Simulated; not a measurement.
# Ge2Ho2Lu2, r2SCANh: a self-consistent calculation at fixed positions

Program: an electronic-structure code (development build), plane waves with its own PAW datasets. The cell is a known structure type with other elements put in, at an estimated volume. It was generated, and needn't be a real material.

## Input

Lengths are in Å, energies in eV and positions fractional. Keys for the starting density, mixing and convergence are left out.

```yaml
crystal:
  lattice:
    - [4.261521, 0.0, 0.0]
    - [0.0, 4.261521, 0.0]
    - [0.0, 0.0, 8.020999]
  atoms:
    - { symbol: Ge, position: [0.25, 0.25, 0.253] }
    - { symbol: Ge, position: [0.75, 0.75, 0.747] }
    - { symbol: Ho, position: [0.25, 0.25, 0.658] }
    - { symbol: Ho, position: [0.75, 0.75, 0.342] }
    - { symbol: Lu, position: [0.75, 0.25, 0.0] }
    - { symbol: Lu, position: [0.25, 0.75, 0.0] }
kpoints:
  mp_grid: { grid: [3, 3, 1], shift: [0, 0, 0] }
magnetization:
  spin_polarized: false
scf:
  occupations: { method: cold, width: 0.1087 }
hamiltonian:
  pseudopotentials: { kind: paw }
  xc: r2scanh
basis:
  ecutwfc: 500
```

## Result

The hybrid ran on the mesh above. Its free energy and density were then corrected to a 4×4×3 mesh, by adding the change that an r2SCAN run showed between the two meshes.

- Free energy: -60743.2678 eV per cell, -10123.8780 eV per atom (its zero depends on the PAW datasets)
- Valence electrons: 120
- Spin: not polarised

Electrons near each atom are the smooth valence density's integral over a sphere (radii in Å: Ge 1.40, Ho 1.40, Lu 1.40). The spheres may overlap, only waves up to 11 Å⁻¹ are summed, and the values aren't ionic charges.

| Atom | Electrons |
|---|---|
| Ge 1 | 13.16 |
| Ge 2 | 13.16 |
| Ho 3 | 18.83 |
| Ho 4 | 18.83 |
| Lu 5 | 22.99 |
| Lu 6 | 22.99 |

Long-wave Fourier components of the smooth valence density, as its integral over the cell times exp(-iG·r), in electrons:

| h k l | d, Å | Re | Im |
|---|---|---|---|
| 0 0 1 | 8.021 | 25.2 | 0.00 |
| 0 0 2 | 4.011 | 3.99 | 0.00 |
| 0 1 1 | 3.763 | 3.97 | 0.00 |
| 0 1 -1 | 3.763 | -3.97 | 0.00 |
| 1 0 1 | 3.763 | 3.97 | 0.00 |
| 1 0 -1 | 3.763 | -3.97 | 0.00 |
| 1 1 0 | 3.013 | -12.3 | 0.00 |
| 1 -1 0 | 3.013 | 12.4 | 0.00 |
| 0 1 2 | 2.921 | -23.3 | 0.00 |
| 0 1 -2 | 2.921 | 23.3 | 0.00 |
| 1 0 2 | 2.921 | -23.3 | 0.00 |
| 1 0 -2 | 2.921 | 23.3 | 0.00 |
| 1 1 1 | 2.821 | 47.5 | 0.00 |
| 1 1 -1 | 2.821 | 47.5 | 0.00 |

This state isn't known to be the ground state.
